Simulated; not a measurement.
# Br3NLi6, r2SCAN: a self-consistent calculation at fixed positions

Program: an electronic-structure code (development build), plane waves with its own PAW datasets. The cell matches entry 4004099 of the Crystallography Open Database, at 0.994 times its volume per atom.

## Input

Lengths are in Å, energies in eV and positions fractional. Keys for the starting density, mixing and convergence are left out.

```yaml
crystal:
  lattice:
    - [0.0, 4.453206, 4.453206]
    - [4.453206, 0.0, 4.453206]
    - [4.453206, 4.453206, 0.0]
  atoms:
    - { symbol: Br, position: [0.0, 0.0, 0.0] }
    - { symbol: Br, position: [0.75, 0.75, 0.75] }
    - { symbol: Br, position: [0.25, 0.25, 0.25] }
    - { symbol: "N", position: [0.5, 0.5, 0.5] }
    - { symbol: Li, position: [0.3176, 0.6824, 0.3176] }
    - { symbol: Li, position: [0.3176, 0.6824, 0.6824] }
    - { symbol: Li, position: [0.6824, 0.3176, 0.6824] }
    - { symbol: Li, position: [0.6824, 0.3176, 0.3176] }
    - { symbol: Li, position: [0.3176, 0.3176, 0.6824] }
    - { symbol: Li, position: [0.6824, 0.6824, 0.3176] }
kpoints:
  mp_grid: { grid: [4, 4, 4], shift: [0.0, 0.0, 0.0] }
magnetization:
  spin_polarized: false
scf:
  occupations: { method: fermi_dirac }
  lower_state_search: "off"
hamiltonian:
  pseudopotentials: { kind: paw }
  xc: r2scan
basis:
  ecutwfc: 500
```

## Result

- Free energy: -10003.1726 eV per cell, -1000.3173 eV per atom (its zero depends on the PAW datasets)
- Energy extrapolated to zero smearing: -10003.1726 eV per cell
- Valence electrons: 44
- k-points at the start of the run: 8
- Spin: not polarised

Electrons near each atom are the smooth valence density's integral over a sphere (radii in Å: Br 1.40, N 1.02, Li 1.40). The spheres may overlap, only waves up to 11 Å⁻¹ are summed, and the values aren't ionic charges.

| Atom | Electrons |
|---|---|
| Br 1 | 6.13 |
| Br 2 | 6.09 |
| Br 3 | 6.09 |
| N 4 | 5.34 |
| Li 5 | 3.78 |
| Li 6 | 3.78 |
| Li 7 | 3.78 |
| Li 8 | 3.78 |
| Li 9 | 3.78 |
| Li 10 | 3.78 |

Long-wave Fourier components of the smooth valence density, as its integral over the cell times exp(-iG·r), in electrons:

| h k l | d, Å | Re | Im |
|---|---|---|---|
| 0 0 1 | 5.142 | -5.44 | 0.00 |
| 0 1 0 | 5.142 | -5.44 | 0.00 |
| 1 0 0 | 5.142 | -5.44 | 0.00 |
| 1 1 1 | 5.142 | -5.44 | 0.00 |
| 0 1 1 | 4.453 | 5.94 | 0.00 |
| 1 0 1 | 4.453 | 5.94 | 0.00 |
| 1 1 0 | 4.453 | 5.94 | 0.00 |
| 0 1 -1 | 3.149 | 12.4 | 0.00 |
| 1 0 -1 | 3.149 | 12.4 | 0.00 |
| 1 1 2 | 3.149 | 12.4 | 0.00 |
| 1 2 1 | 3.149 | 12.4 | 0.00 |
| 1 -1 0 | 3.149 | 12.4 | 0.00 |
| 2 1 1 | 3.149 | 12.4 | 0.00 |
| 0 1 2 | 2.685 | -0.75 | 0.00 |

This state isn't known to be the ground state.
